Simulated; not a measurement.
# Pt2O5Nb2S2, a composed functional: a self-consistent calculation at fixed positions

Program: an electronic-structure code (development build), plane waves with its own PAW datasets. The cell is a crystal's, with a point defect. It was generated, and needn't be a real material.

## Input

Lengths are in Å, energies in eV and positions fractional. Keys for the starting density, mixing and convergence are left out.

```yaml
crystal:
  lattice:
    - [3.892481, 5.416441, 0.030791]
    - [-4.034337, 5.486892, -0.184853]
    - [0.448749, 0.360665, 3.94702]
  atoms:
    - { symbol: Pt, position: [0.660266, 0.805619, 0.292735] }
    - { symbol: Pt, position: [0.357526, 0.191421, 0.69701] }
    - { symbol: O, position: [0.298796, 0.498304, 0.710877] }
    - { symbol: O, position: [0.699957, 0.493617, 0.257778] }
    - { symbol: O, position: [0.393348, 0.869592, 0.657471] }
    - { symbol: O, position: [0.600264, 0.112574, 0.319662] }
    - { symbol: Nb, position: [0.173985, 0.777144, 0.721461] }
    - { symbol: Nb, position: [0.823782, 0.221689, 0.270899] }
    - { symbol: O, position: [0.915085, 0.13804, 0.737455] }
    - { symbol: S, position: [0.851263, 0.752939, 0.853799] }
    - { symbol: S, position: [0.151389, 0.245393, 0.184311] }
kpoints:
  mp_grid: { grid: [3, 3, 5], shift: [0.5, 0.0, 0.0] }
magnetization:
  spin_polarized: false
scf:
  occupations: { method: fermi_dirac }
  lower_state_search: "off"
hamiltonian:
  pseudopotentials: { kind: paw }
  xc: { exchange: r2scan, correlation: pbe }
total_charge: -1
basis:
  ecutwfc: 500
```

## Result

- Free energy: -38837.6169 eV per cell, -3530.6924 eV per atom (its zero depends on the PAW datasets)
- Energy extrapolated to zero smearing: -38837.5783 eV per cell
- Valence electrons: 105
- k-points at the start of the run: 23
- Spin: not polarised

Electrons near each atom are the smooth valence density's integral over a sphere (radii in Å: Pt 1.40, O 0.95, Nb 1.40, S 1.32). The spheres may overlap, only waves up to 11 Å⁻¹ are summed, and the values aren't ionic charges.

| Atom | Electrons |
|---|---|
| Pt 1 | 17.64 |
| Pt 2 | 17.41 |
| O 3 | 5.79 |
| O 4 | 5.81 |
| O 5 | 5.93 |
| O 6 | 5.93 |
| Nb 7 | 12.30 |
| Nb 8 | 12.28 |
| O 9 | 5.73 |
| S 10 | 6.30 |
| S 11 | 5.87 |

Long-wave Fourier components of the smooth valence density, as its integral over the cell times exp(-iG·r), in electrons:

| h k l | d, Å | Re | Im |
|---|---|---|---|
| 0 1 0 | 6.466 | 15.6 | -4.00 |
| 1 0 0 | 6.266 | -10.1 | 3.66 |
| 1 1 0 | 5.434 | -10.3 | -0.21 |
| 0 0 1 | 3.938 | -13.2 | 3.89 |
| 1 -1 0 | 3.925 | 1.03 | 4.24 |
| 1 0 1 | 3.600 | 49.2 | 6.10 |
| 0 1 -1 | 3.471 | -3.92 | -2.01 |
| 1 2 0 | 3.332 | -4.39 | -3.75 |
| 1 1 1 | 3.315 | -10.7 | 5.24 |
| 0 1 1 | 3.265 | -5.51 | 3.35 |
| 2 1 0 | 3.249 | 29.4 | -0.89 |
| 0 2 0 | 3.233 | -28.0 | -4.66 |
| 2 0 0 | 3.133 | -19.9 | 4.82 |
| 1 0 -1 | 3.120 | -28.5 | -1.28 |

This state isn't known to be the ground state.
